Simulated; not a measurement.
# LaB2Au2, PBE: a self-consistent calculation at fixed positions

Program: an electronic-structure code (development build), plane waves with its own PAW datasets. The cell is a known structure type with other elements put in, at an estimated volume. It was generated, and needn't be a real material.

## Input

Lengths are in Å, energies in eV and positions fractional. Keys for the starting density, mixing and convergence are left out.

```yaml
crystal:
  lattice:
    - [0.0, 4.007596, 0.0]
    - [4.007596, 0.0, 0.0]
    - [2.003798, 2.003798, -4.703404]
  atoms:
    - { symbol: La, position: [0.0, 0.0, 0.0] }
    - { symbol: B, position: [0.39, 0.39, 0.22] }
    - { symbol: B, position: [0.61, 0.61, 0.78] }
    - { symbol: Au, position: [0.75, 0.25, 0.5] }
    - { symbol: Au, position: [0.25, 0.75, 0.5] }
kpoints:
  mp_grid: { grid: [5, 5, 4], shift: [0.0, 0.0, 0.5] }
magnetization:
  spin_polarized: false
scf:
  occupations: { method: cold, width: 0.0295 }
  lower_state_search: "off"
hamiltonian:
  pseudopotentials: { kind: paw }
  xc: pbe
basis:
  ecutwfc: 420
```

## Result

- Free energy: -32860.1975 eV per cell, -6572.0395 eV per atom (its zero depends on the PAW datasets)
- Energy extrapolated to zero smearing: -32860.1975 eV per cell
- Valence electrons: 55
- k-points at the start of the run: 30
- Spin: not polarised

Electrons near each atom are the smooth valence density's integral over a sphere (radii in Å: La 1.40, B 1.15, Au 1.40). The spheres may overlap, only waves up to 11 Å⁻¹ are summed, and the values aren't ionic charges.

| Atom | Electrons |
|---|---|
| La 1 | 8.34 |
| B 2 | 2.61 |
| B 3 | 2.61 |
| Au 4 | 18.13 |
| Au 5 | 18.13 |

Long-wave Fourier components of the smooth valence density, as its integral over the cell times exp(-iG·r), in electrons:

| h k l | d, Å | Re | Im |
|---|---|---|---|
| 0 0 1 | 4.703 | -22.9 | 0.00 |
| 0 1 0 | 3.687 | 2.70 | 0.00 |
| 0 1 1 | 3.687 | 2.71 | 0.00 |
| 1 0 0 | 3.687 | 2.70 | 0.00 |
| 1 0 1 | 3.687 | 2.71 | 0.00 |
| 1 1 1 | 2.834 | -16.2 | 0.00 |
| 1 -1 0 | 2.834 | -16.2 | 0.00 |
| 0 1 2 | 2.470 | 3.47 | 0.00 |
| 0 1 -1 | 2.470 | 3.46 | 0.00 |
| 1 0 2 | 2.470 | 3.47 | 0.00 |
| 1 0 -1 | 2.470 | 3.46 | 0.00 |
| 1 1 0 | 2.427 | 21.6 | 0.00 |
| 1 1 2 | 2.427 | 21.6 | 0.00 |
| 1 -1 1 | 2.427 | 21.6 | 0.00 |

This state isn't known to be the ground state.
